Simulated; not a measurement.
# ScGa2, PBE0 with spin-orbit coupling: a self-consistent calculation at fixed positions

Program: an electronic-structure code (development build), plane waves with its own PAW datasets. The cell is a known structure type with other elements put in, at an estimated volume. It was generated, and needn't be a real material.

## Input

Lengths are in Å, energies in eV and positions fractional. Keys for the starting density, mixing and convergence are left out.

```yaml
crystal:
  lattice:
    - [2.176357, 3.769556, 0.0]
    - [-2.176357, 3.769556, 0.0]
    - [0.0, 0.0, 3.59306]
  atoms:
    - { symbol: Sc, position: [0.0, 0.0, 0.0] }
    - { symbol: Ga, position: [0.3333, 0.3334, 0.5] }
    - { symbol: Ga, position: [0.6666, 0.6667, 0.5] }
kpoints:
  mp_grid: { grid: [3, 3, 3], shift: [0, 0, 0] }
magnetization:
  noncollinear: true
  spin_orbit: true
scf:
  occupations: { method: fermi_dirac, width: 0.0162 }
hamiltonian:
  pseudopotentials: { kind: paw_fr }
  xc: pbe0
basis:
  ecutwfc: 420
```

## Result

The hybrid ran on the mesh above. Its free energy and density were then corrected to a 5×5×5 mesh, by adding the change that a PBE run showed between the two meshes.

- Free energy: -9703.4550 eV per cell, -3234.4850 eV per atom (its zero depends on the PAW datasets)
- Valence electrons: 37
- k-points at the start of the run: 8
- Spin: spinor wavefunctions, with every site's spin moment under 0.01 μB

Electrons near each atom are the smooth valence density's integral over a sphere (radii in Å: Sc 1.40, Ga 1.40). The spheres may overlap, only waves up to 11 Å⁻¹ are summed, and the values aren't ionic charges.

| Atom | Electrons |
|---|---|
| Sc 1 | 9.40 |
| Ga 2 | 12.17 |
| Ga 3 | 12.17 |

Long-wave Fourier components of the smooth valence density, as the integral over the cell of the density times exp(-iG·r), in electrons:

| h k l | d, Å | Re | Im |
|---|---|---|---|
| 0 1 0 | 3.770 | -2.77 | 0.00 |
| 1 0 0 | 3.770 | -2.77 | 0.00 |
| 1 1 0 | 3.770 | -2.77 | 0.00 |
| 0 0 1 | 3.593 | -12.7 | 0.00 |
| 0 1 1 | 2.601 | 13.7 | 0.00 |
| 0 1 -1 | 2.601 | 13.7 | 0.00 |
| 1 0 1 | 2.601 | 13.7 | 0.00 |
| 1 0 -1 | 2.601 | 13.7 | 0.00 |
| 1 1 1 | 2.601 | 13.7 | 0.00 |
| 1 1 -1 | 2.601 | 13.7 | 0.00 |
| 1 -1 0 | 2.176 | 19.3 | 0.01 |
| 1 2 0 | 2.176 | 19.3 | 0.00 |
| 2 1 0 | 2.176 | 19.3 | 0.00 |
| 0 2 0 | 1.885 | -2.74 | 0.00 |

This state isn't known to be the ground state.
